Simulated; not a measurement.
# Sm2BaCoO5, r2SCAN: a self-consistent calculation at fixed positions

Program: an electronic-structure code (development build), plane waves with its own PAW datasets. The cell is a crystal's, with a point defect. It was generated, and needn't be a real material.

## Input

Lengths are in Å, energies in eV and positions fractional. Keys for the starting density, mixing and convergence are left out.

```yaml
crystal:
  lattice:
    - [0.019616, 5.890819, -0.018257]
    - [3.908469, 0.012588, 0.075306]
    - [1.847714, 2.969801, -5.984326]
  atoms:
    - { symbol: Sm, position: [0.040295, 0.075535, 0.954938] }
    - { symbol: Sm, position: [0.707236, 0.209183, 0.594383] }
    - { symbol: Ba, position: [0.290796, 0.800891, 0.377804] }
    - { symbol: Co, position: [0.546777, 0.464759, 0.975766] }
    - { symbol: O, position: [0.404628, 0.98775, 0.992942] }
    - { symbol: O, position: [0.059645, 0.341632, 0.316056] }
    - { symbol: O, position: [0.601119, 0.373113, 0.308174] }
    - { symbol: O, position: [0.893628, 0.711625, 0.714484] }
    - { symbol: O, position: [0.402108, 0.668951, 0.68908] }
kpoints:
  mp_grid: { grid: [4, 5, 3], shift: [0.0, 0.0, 0.5] }
magnetization:
  spin_polarized: false
scf:
  occupations: { method: fermi_dirac, width: 0.0449 }
  lower_state_search: standard
hamiltonian:
  pseudopotentials: { kind: paw }
  xc: r2scan
basis:
  ecutwfc: 500
```

## Result

- Free energy: -30450.8792 eV per cell, -3383.4310 eV per atom (its zero depends on the PAW datasets)
- Energy extrapolated to zero smearing: -30450.8187 eV per cell
- Valence electrons: 89
- k-points at the start of the run: 31
- Spin: not polarised

Electrons near each atom are the smooth valence density's integral over a sphere (radii in Å: Sm 1.40, Ba 1.40, Co 1.39, O 0.95). The spheres may overlap, only waves up to 11 Å⁻¹ are summed, and the values aren't ionic charges.

| Atom | Electrons |
|---|---|
| Sm 1 | 13.54 |
| Sm 2 | 13.83 |
| Ba 3 | 7.67 |
| Co 4 | 16.38 |
| O 5 | 5.71 |
| O 6 | 5.67 |
| O 7 | 5.60 |
| O 8 | 5.64 |
| O 9 | 5.59 |

Long-wave Fourier components of the smooth valence density, as its integral over the cell times exp(-iG·r), in electrons:

| h k l | d, Å | Re | Im |
|---|---|---|---|
| 0 0 1 | 6.009 | 9.50 | 8.73 |
| 1 0 1 | 5.303 | -13.2 | -7.24 |
| 1 0 0 | 5.276 | -11.6 | 5.08 |
| 0 1 0 | 3.758 | -5.03 | -11.3 |
| 0 1 1 | 3.674 | -4.85 | 1.60 |
| 1 0 2 | 3.322 | 1.84 | 4.45 |
| 1 0 -1 | 3.303 | 2.46 | -5.11 |
| 1 1 1 | 3.266 | 0.74 | -5.81 |
| 1 -1 0 | 3.245 | 3.97 | -6.79 |
| 0 0 2 | 3.005 | 13.2 | 5.78 |
| 2 0 1 | 2.945 | 15.0 | -4.14 |
| 1 1 0 | 2.905 | 26.5 | -7.99 |
| 1 -1 1 | 2.899 | 24.0 | -4.22 |
| 0 1 -1 | 2.852 | 6.45 | -4.34 |

This state isn't known to be the ground state.
